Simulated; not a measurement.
# Hf2S8, a composed functional: a self-consistent calculation at fixed positions

Program: an electronic-structure code (development build), plane waves with its own PAW datasets. The cell is a known structure type with other elements put in, at an estimated volume. It was generated, and needn't be a real material.

## Input

Lengths are in Å, energies in eV and positions fractional. Keys for the starting density, mixing and convergence are left out.

```yaml
crystal:
  lattice:
    - [5.783576, 0.0, 0.0]
    - [0.0, 5.783576, 0.0]
    - [0.0, 0.0, 6.045497]
  atoms:
    - { symbol: Hf, position: [0.0, 0.0, 0.2245] }
    - { symbol: Hf, position: [0.0, 0.0, 0.7245] }
    - { symbol: S, position: [0.144, 0.328, 0.0] }
    - { symbol: S, position: [0.672, 0.144, 0.0] }
    - { symbol: S, position: [0.856, 0.672, 0.0] }
    - { symbol: S, position: [0.328, 0.856, 0.0] }
    - { symbol: S, position: [0.856, 0.328, 0.5] }
    - { symbol: S, position: [0.328, 0.144, 0.5] }
    - { symbol: S, position: [0.144, 0.672, 0.5] }
    - { symbol: S, position: [0.672, 0.856, 0.5] }
kpoints:
  mp_grid: { grid: [2, 2, 2], shift: [0, 0, 0] }
magnetization:
  spin_polarized: false
scf:
  occupations: { method: fermi_dirac, width: 0.0104 }
hamiltonian:
  pseudopotentials: { kind: paw }
  xc:
    exchange: pbe
    correlation: pbe
    exx: { coeff: 0.424, omega: 0.239 }
basis:
  ecutwfc: 420
```

## Result

The hybrid ran on the mesh above. Its free energy and density were then corrected to a 3×3×3 mesh, by adding the change that a PBE run showed between the two meshes.

- Free energy: -38671.6680 eV per cell, -3867.1668 eV per atom (its zero depends on the PAW datasets)
- Valence electrons: 100
- k-points at the start of the run: 6
- Spin: not polarised

Electrons near each atom are the smooth valence density's integral over a sphere (radii in Å: Hf 1.40, S 1.32). The spheres may overlap, only waves up to 11 Å⁻¹ are summed, and the values aren't ionic charges.

| Atom | Electrons |
|---|---|
| Hf 1 | 24.23 |
| Hf 2 | 24.23 |
| S 3 | 5.22 |
| S 4 | 5.22 |
| S 5 | 5.22 |
| S 6 | 5.22 |
| S 7 | 5.22 |
| S 8 | 5.22 |
| S 9 | 5.22 |
| S 10 | 5.22 |

Long-wave Fourier components of the smooth valence density, as its integral over the cell times exp(-iG·r), in electrons:

| h k l | d, Å | Re | Im |
|---|---|---|---|
| 0 1 0 | 5.784 | 48.3 | 0.00 |
| 1 0 0 | 5.784 | 48.3 | 0.00 |
| 1 1 0 | 4.090 | 32.2 | 0.00 |
| 1 -1 0 | 4.090 | 32.2 | 0.00 |
| 0 0 2 | 3.023 | -12.9 | -11.0 |
| 0 2 0 | 2.892 | 26.0 | 0.00 |
| 2 0 0 | 2.892 | 26.0 | 0.00 |
| 0 1 2 | 2.679 | -29.1 | -10.2 |
| 0 1 -2 | 2.679 | -29.1 | 10.2 |
| 1 0 2 | 2.679 | -29.1 | -10.2 |
| 1 0 -2 | 2.679 | -29.1 | 10.2 |
| 1 2 0 | 2.587 | 29.1 | 0.00 |
| 1 -2 0 | 2.587 | 29.1 | 0.00 |
| 2 1 0 | 2.587 | 29.1 | 0.00 |

This state isn't known to be the ground state.
